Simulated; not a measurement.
# PtK2Cl6, a composed functional: a self-consistent calculation at fixed positions

Program: an electronic-structure code (development build), plane waves with its own PAW datasets. The cell matches entry 2105519 of the Crystallography Open Database, at 1.048 times its volume per atom.

## Input

Lengths are in Å, energies in eV and positions fractional. Keys for the starting density, mixing and convergence are left out.

```yaml
crystal:
  lattice:
    - [0.0, 4.95231324, 4.95231324]
    - [4.95231324, 0.0, 4.95231324]
    - [4.95231324, 4.95231324, 0.0]
  atoms:
    - { symbol: Pt, position: [0.0, 0.0, 0.0] }
    - { symbol: K, position: [0.25, 0.25, 0.25] }
    - { symbol: K, position: [0.75, 0.75, 0.75] }
    - { symbol: Cl, position: [0.76277, 0.23723, 0.23723] }
    - { symbol: Cl, position: [0.23723, 0.76277, 0.23723] }
    - { symbol: Cl, position: [0.23723, 0.76277, 0.76277] }
    - { symbol: Cl, position: [0.76277, 0.23723, 0.76277] }
    - { symbol: Cl, position: [0.23723, 0.23723, 0.76277] }
    - { symbol: Cl, position: [0.76277, 0.76277, 0.23723] }
kpoints:
  mp_grid: { grid: [3, 3, 3], shift: [0.0, 0.0, 0.0] }
magnetization:
  spin_polarized: false
scf:
  occupations: { method: fermi_dirac, width: 0.0161 }
  lower_state_search: "off"
hamiltonian:
  pseudopotentials: { kind: paw }
  xc:
    exchange: { pbe: { weight: 1.0, kappa: 1.229, mu: 0.2696 } }
    correlation: lyp
basis:
  ecutwfc: 420
```

## Result

- Free energy: -22290.3182 eV per cell, -2476.7020 eV per atom (its zero depends on the PAW datasets)
- Energy extrapolated to zero smearing: -22290.3182 eV per cell
- Valence electrons: 78
- k-points at the start of the run: 4
- Spin: not polarised

Electrons near each atom are the smooth valence density's integral over a sphere (radii in Å: Pt 1.40, K 1.40, Cl 1.28). The spheres may overlap, only waves up to 11 Å⁻¹ are summed, and the values aren't ionic charges.

| Atom | Electrons |
|---|---|
| Pt 1 | 17.07 |
| K 2 | 7.79 |
| K 3 | 7.79 |
| Cl 4 | 6.24 |
| Cl 5 | 6.24 |
| Cl 6 | 6.24 |
| Cl 7 | 6.24 |
| Cl 8 | 6.24 |
| Cl 9 | 6.24 |

Long-wave Fourier components of the smooth valence density, as its integral over the cell times exp(-iG·r), in electrons:

| h k l | d, Å | Re | Im |
|---|---|---|---|
| 0 0 1 | 5.718 | 18.1 | 0.00 |
| 0 1 0 | 5.718 | 18.1 | 0.00 |
| 1 0 0 | 5.718 | 18.1 | 0.00 |
| 1 1 1 | 5.718 | 18.1 | 0.00 |
| 0 1 1 | 4.952 | 11.7 | 0.00 |
| 1 0 1 | 4.952 | 11.7 | 0.00 |
| 1 1 0 | 4.952 | 11.7 | 0.00 |
| 0 1 -1 | 3.502 | 15.0 | 0.00 |
| 1 0 -1 | 3.502 | 15.0 | 0.00 |
| 1 1 2 | 3.502 | 15.0 | 0.00 |
| 1 2 1 | 3.502 | 15.0 | 0.00 |
| 1 -1 0 | 3.502 | 15.0 | 0.00 |
| 2 1 1 | 3.502 | 15.0 | 0.00 |
| 0 1 2 | 2.986 | 10.1 | 0.00 |

This state isn't known to be the ground state.
